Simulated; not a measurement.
# Ta4Cu8S16Rb4, PBE: a self-consistent calculation at fixed positions

Program: an electronic-structure code (development build), plane waves with its own PAW datasets. The cell is a slab in vacuum. It was generated, and needn't be a real material.

## Input

Lengths are in Å, energies in eV and positions fractional. Keys for the starting density, mixing and convergence are left out.

```yaml
crystal:
  lattice:
    - [5.591166, 0.0, 0.0]
    - [-3.270065, -11.639351, 0.0]
    - [0.0, 0.0, 22.136885]
  atoms:
    - { symbol: Ta, position: [0.665641, 0.068789, 0.179512] }
    - { symbol: Ta, position: [0.931625, 0.513364, 0.45104] }
    - { symbol: Ta, position: [0.890665, 0.531072, 0.192967] }
    - { symbol: Ta, position: [0.174938, 0.974434, 0.469942] }
    - { symbol: Cu, position: [0.808736, 0.297844, 0.187555] }
    - { symbol: Cu, position: [0.077816, 0.755529, 0.462195] }
    - { symbol: Cu, position: [0.665091, 0.070292, 0.047161] }
    - { symbol: Cu, position: [0.946859, 0.524051, 0.324013] }
    - { symbol: Cu, position: [0.173586, 0.07771, 0.174147] }
    - { symbol: Cu, position: [0.452571, 0.507183, 0.449351] }
    - { symbol: Cu, position: [0.399732, 0.526794, 0.196026] }
    - { symbol: Cu, position: [0.663941, 0.975044, 0.47034] }
    - { symbol: S, position: [0.38513, 0.963839, 0.234071] }
    - { symbol: S, position: [0.661799, 0.408663, 0.50736] }
    - { symbol: S, position: [0.706815, 0.634331, 0.143207] }
    - { symbol: S, position: [0.974626, 0.086691, 0.418045] }
    - { symbol: S, position: [0.973185, 0.182016, 0.242434] }
    - { symbol: S, position: [0.228764, 0.618555, 0.519873] }
    - { symbol: S, position: [0.083156, 0.424538, 0.126511] }
    - { symbol: S, position: [0.343057, 0.873009, 0.400668] }
    - { symbol: S, position: [0.829171, 0.95602, 0.108725] }
    - { symbol: S, position: [0.110446, 0.401067, 0.384411] }
    - { symbol: S, position: [0.214756, 0.638242, 0.262517] }
    - { symbol: S, position: [0.463623, 0.094146, 0.535758] }
    - { symbol: S, position: [0.491799, 0.185043, 0.118935] }
    - { symbol: S, position: [0.76173, 0.623771, 0.397141] }
    - { symbol: S, position: [0.614672, 0.413931, 0.25249] }
    - { symbol: S, position: [0.899503, 0.86615, 0.526915] }
    - { symbol: Rb, position: [0.263609, 0.768148, 0.076329] }
    - { symbol: Rb, position: [0.522417, 0.204569, 0.357985] }
    - { symbol: Rb, position: [0.530511, 0.383212, 0.013846] }
    - { symbol: Rb, position: [0.804056, 0.829336, 0.292346] }
kpoints:
  mp_grid: { grid: [4, 2, 1], shift: [0.5, 0.5, 0.0] }
magnetization:
  spin_polarized: false
scf:
  occupations: { method: fermi_dirac }
  lower_state_search: "off"
hamiltonian:
  pseudopotentials: { kind: paw }
  xc: pbe
basis:
  ecutwfc: 420
```

## Result

- Free energy: -120253.2759 eV per cell, -3757.9149 eV per atom (its zero depends on the PAW datasets)
- Energy extrapolated to zero smearing: -120253.1078 eV per cell
- Valence electrons: 336
- k-points at the start of the run: 4
- Spin: not polarised

Electrons near each atom are the smooth valence density's integral over a sphere (radii in Å: Ta 1.40, Cu 1.40, S 1.32, Rb 1.40). The spheres may overlap, only waves up to 11 Å⁻¹ are summed, and the values aren't ionic charges.

| Atom | Electrons |
|---|---|
| Ta 1 | 11.66 |
| Ta 2 | 11.80 |
| Ta 3 | 11.67 |
| Ta 4 | 11.72 |
| Cu 5 | 18.82 |
| Cu 6 | 18.78 |
| Cu 7 | 18.28 |
| Cu 8 | 18.70 |
| Cu 9 | 18.63 |
| Cu 10 | 18.69 |
| Cu 11 | 18.78 |
| Cu 12 | 18.64 |
| S 13 | 5.58 |
| S 14 | 5.58 |
| S 15 | 5.67 |
| S 16 | 5.46 |
| S 17 | 5.43 |
| S 18 | 5.30 |
| S 19 | 5.41 |
| S 20 | 5.48 |
| S 21 | 5.36 |
| S 22 | 5.36 |
| S 23 | 5.39 |
| S 24 | 5.23 |
| S 25 | 5.49 |
| S 26 | 5.64 |
| S 27 | 5.51 |
| S 28 | 5.55 |
| Rb 29 | 7.43 |
| Rb 30 | 7.43 |
| Rb 31 | 7.42 |
| Rb 32 | 7.44 |

Long-wave Fourier components of the smooth valence density, as its integral over the cell times exp(-iG·r), in electrons:

| h k l | d, Å | Re | Im |
|---|---|---|---|
| 0 0 1 | 22.137 | -55.0 | -189 |
| 0 1 0 | 11.639 | -10.2 | -4.92 |
| 0 0 2 | 11.068 | 29.2 | -19.3 |
| 0 1 1 | 10.302 | -0.01 | -22.4 |
| 0 1 -1 | 10.302 | 32.3 | -67.5 |
| 0 1 2 | 8.021 | 2.01 | 1.17 |
| 0 1 -2 | 8.021 | 65.8 | 55.9 |
| 0 0 3 | 7.379 | -105 | -47.9 |
| 0 1 3 | 6.232 | 1.73 | -19.2 |
| 0 1 -3 | 6.232 | -26.5 | 17.0 |
| 0 2 0 | 5.820 | 90.8 | -27.8 |
| 0 2 1 | 5.628 | -51.8 | -66.3 |
| 0 2 -1 | 5.628 | 0.07 | 30.5 |
| 0 0 4 | 5.534 | 39.5 | 81.3 |

This state isn't known to be the ground state.
